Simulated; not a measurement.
# BiCm, PBE: a self-consistent calculation at fixed positions

Program: an electronic-structure code (development build), plane waves with its own PAW datasets. The cell matches entry 1527406 of the Crystallography Open Database, at 1.011 times its volume per atom.

## Input

Lengths are in Å, energies in eV and positions fractional. Keys for the starting density, mixing and convergence are left out.

```yaml
crystal:
  lattice:
    - [0.0, 3.17546, 3.17546]
    - [3.17546, 0.0, 3.17546]
    - [3.17546, 3.17546, 0.0]
  atoms:
    - { symbol: Bi, position: [0.0, 0.0, 0.0] }
    - { symbol: Cm, position: [0.5, 0.5, 0.5] }
kpoints:
  mp_grid: { grid: [5, 5, 5], shift: [0.0, 0.0, 0.0] }
magnetization:
  spin_polarized: false
scf:
  occupations: { method: fermi_dirac }
  lower_state_search: "off"
hamiltonian:
  pseudopotentials: { kind: paw }
  xc: pbe
basis:
  ecutwfc: 420
```

## Result

- Free energy: -28587.5347 eV per cell, -14293.7673 eV per atom (its zero depends on the PAW datasets)
- Energy extrapolated to zero smearing: -28587.1570 eV per cell
- Valence electrons: 33
- k-points at the start of the run: 10
- Spin: not polarised

Electrons near each atom are the smooth valence density's integral over a sphere (radii in Å: Bi 1.40, Cm 1.40). The spheres may overlap, only waves up to 11 Å⁻¹ are summed, and the values aren't ionic charges.

| Atom | Electrons |
|---|---|
| Bi 1 | 13.05 |
| Cm 2 | 15.46 |

Long-wave Fourier components of the smooth valence density, as its integral over the cell times exp(-iG·r), in electrons:

| h k l | d, Å | Re | Im |
|---|---|---|---|
| 1 1 1 | 3.667 | -1.88 | 0.00 |
| 0 0 1 | 3.667 | -1.88 | 0.00 |
| 0 1 0 | 3.667 | -1.88 | 0.00 |
| 1 0 0 | 3.667 | -1.88 | 0.00 |
| 0 1 1 | 3.175 | 18.5 | 0.00 |
| 1 0 1 | 3.175 | 18.5 | 0.00 |
| 1 1 0 | 3.175 | 18.5 | 0.00 |
| 1 1 2 | 2.245 | 12.0 | 0.00 |
| 1 -1 0 | 2.245 | 12.0 | 0.00 |
| 0 1 -1 | 2.245 | 12.0 | 0.00 |
| 1 0 -1 | 2.245 | 12.0 | 0.00 |
| 1 2 1 | 2.245 | 12.0 | 0.00 |
| 2 1 1 | 2.245 | 12.0 | 0.00 |
| 0 1 2 | 1.915 | -1.18 | 0.00 |

This state isn't known to be the ground state.
